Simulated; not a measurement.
# Ni2SnLi, PBE: a self-consistent calculation at fixed positions

Program: an electronic-structure code (development build), plane waves with its own PAW datasets. The cell is a crystal's, with a point defect. It was generated, and needn't be a real material.

## Input

Lengths are in Å, energies in eV and positions fractional. Keys for the starting density, mixing and convergence are left out.

```yaml
crystal:
  lattice:
    - [-0.008761, 2.930684, 2.942565]
    - [2.95795, -0.023343, 2.957147]
    - [2.944894, 2.932209, -0.010287]
  atoms:
    - { symbol: Ni, position: [0.23958, 0.252088, 0.26152] }
    - { symbol: Sn, position: [0.751414, 0.762264, 0.745768] }
    - { symbol: Li, position: [0.478632, 0.510977, 0.508183] }
    - { symbol: Ni, position: [0.018811, 0.986682, 0.002246] }
kpoints:
  mp_grid: { grid: [5, 5, 5], shift: [0.5, 0.0, 0.0] }
magnetization:
  spin_polarized: false
scf:
  occupations: { method: methfessel_paxton, width: 0.0759 }
  lower_state_search: "off"
hamiltonian:
  pseudopotentials: { kind: paw }
  xc: pbe
basis:
  ecutwfc: 420
```

## Result

- Free energy: -17909.0693 eV per cell, -4477.2673 eV per atom (its zero depends on the PAW datasets)
- Energy extrapolated to zero smearing: -17909.0694 eV per cell
- Valence electrons: 53
- k-points at the start of the run: 63
- Spin: not polarised

Electrons near each atom are the smooth valence density's integral over a sphere (radii in Å: Ni 1.38, Sn 1.40, Li 1.40). The spheres may overlap, only waves up to 11 Å⁻¹ are summed, and the values aren't ionic charges.

| Atom | Electrons |
|---|---|
| Ni 1 | 17.69 |
| Sn 2 | 12.58 |
| Li 3 | 3.45 |
| Ni 4 | 17.97 |

Long-wave Fourier components of the smooth valence density, as its integral over the cell times exp(-iG·r), in electrons:

| h k l | d, Å | Re | Im |
|---|---|---|---|
| 0 1 0 | 3.428 | 12.9 | -4.06 |
| 0 0 1 | 3.407 | 11.1 | -5.47 |
| 1 0 0 | 3.405 | 13.3 | -7.37 |
| 1 1 1 | 3.392 | 12.1 | 4.69 |
| 0 1 1 | 2.956 | -6.14 | 2.29 |
| 1 1 0 | 2.955 | -6.12 | -0.36 |
| 1 0 1 | 2.943 | -6.25 | -1.68 |
| 0 1 -1 | 2.094 | 28.7 | 1.11 |
| 1 -1 0 | 2.093 | 28.4 | -0.64 |
| 1 2 1 | 2.091 | 28.7 | -0.81 |
| 1 0 -1 | 2.088 | 28.5 | 0.45 |
| 1 1 2 | 2.078 | 28.5 | -1.91 |
| 2 1 1 | 2.076 | 28.3 | -1.45 |
| 0 2 1 | 1.787 | 8.34 | 6.76 |

This state isn't known to be the ground state.
